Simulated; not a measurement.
# P4Pd2K4, HSE06: a self-consistent calculation at fixed positions

Program: an electronic-structure code (development build), plane waves with its own PAW datasets. The cell is a crystal's, with a point defect. It was generated, and needn't be a real material.

## Input

Lengths are in Å, energies in eV and positions fractional. Keys for the starting density, mixing and convergence are left out.

```yaml
crystal:
  lattice:
    - [6.57942, 0.157828, 0.006455]
    - [3.117129, -7.017283, -0.01273]
    - [-0.005992, -0.013549, -6.092125]
  atoms:
    - { symbol: P, position: [0.272205, 0.809975, 0.755878] }
    - { symbol: P, position: [0.705504, 0.231278, 0.257622] }
    - { symbol: P, position: [0.065224, 0.226218, 0.253165] }
    - { symbol: Pd, position: [0.945853, 0.787274, 0.787874] }
    - { symbol: K, position: [0.428751, 0.159703, 0.776826] }
    - { symbol: K, position: [0.560685, 0.86576, 0.288158] }
    - { symbol: P, position: [0.981943, 0.005543, 0.997675] }
    - { symbol: Pd, position: [0.962597, 0.035038, 0.480685] }
    - { symbol: K, position: [0.705315, 0.5778, 0.752957] }
    - { symbol: K, position: [0.312519, 0.412813, 0.264818] }
kpoints:
  mp_grid: { grid: [2, 2, 2], shift: [0, 0, 0] }
magnetization:
  spin_polarized: false
scf:
  occupations: { method: fermi_dirac }
hamiltonian:
  pseudopotentials: { kind: paw }
  xc: hse06
total_charge: -1
basis:
  ecutwfc: 420
```

## Result

The hybrid ran on the mesh above. Its free energy and density were then corrected to a 3×3×3 mesh, by adding the change that a PBE run showed between the two meshes.

- Free energy: -23121.8262 eV per cell, -2312.1826 eV per atom (its zero depends on the PAW datasets)
- Valence electrons: 93
- k-points at the start of the run: 8
- Spin: not polarised

Electrons near each atom are the smooth valence density's integral over a sphere (radii in Å: P 1.39, Pd 1.40, K 1.40). The spheres may overlap, only waves up to 11 Å⁻¹ are summed, and the values aren't ionic charges.

| Atom | Electrons |
|---|---|
| P 1 | 4.67 |
| P 2 | 4.81 |
| P 3 | 4.67 |
| Pd 4 | 17.67 |
| K 5 | 7.85 |
| K 6 | 7.85 |
| P 7 | 4.61 |
| Pd 8 | 17.54 |
| K 9 | 7.97 |
| K 10 | 8.11 |

Long-wave Fourier components of the smooth valence density, as its integral over the cell times exp(-iG·r), in electrons:

| h k l | d, Å | Re | Im |
|---|---|---|---|
| 0 1 0 | 7.090 | 22.8 | 6.77 |
| 0 0 1 | 6.092 | -9.54 | 9.94 |
| 1 0 0 | 6.077 | 18.2 | 7.69 |
| 1 1 0 | 5.857 | 8.68 | 12.9 |
| 0 1 1 | 4.631 | -31.0 | 6.23 |
| 0 1 -1 | 4.611 | 10.1 | 4.02 |
| 1 0 -1 | 4.310 | -0.49 | -12.4 |
| 1 0 1 | 4.295 | -13.6 | 7.42 |
| 1 1 1 | 4.223 | -18.7 | 1.24 |
| 1 1 -1 | 4.222 | -3.72 | 6.48 |
| 1 -1 0 | 3.929 | 24.8 | -4.97 |
| 1 2 0 | 3.753 | 8.89 | -1.00 |
| 0 2 0 | 3.545 | -1.26 | 1.52 |
| 1 -1 -1 | 3.309 | -37.6 | -14.8 |

This state isn't known to be the ground state.
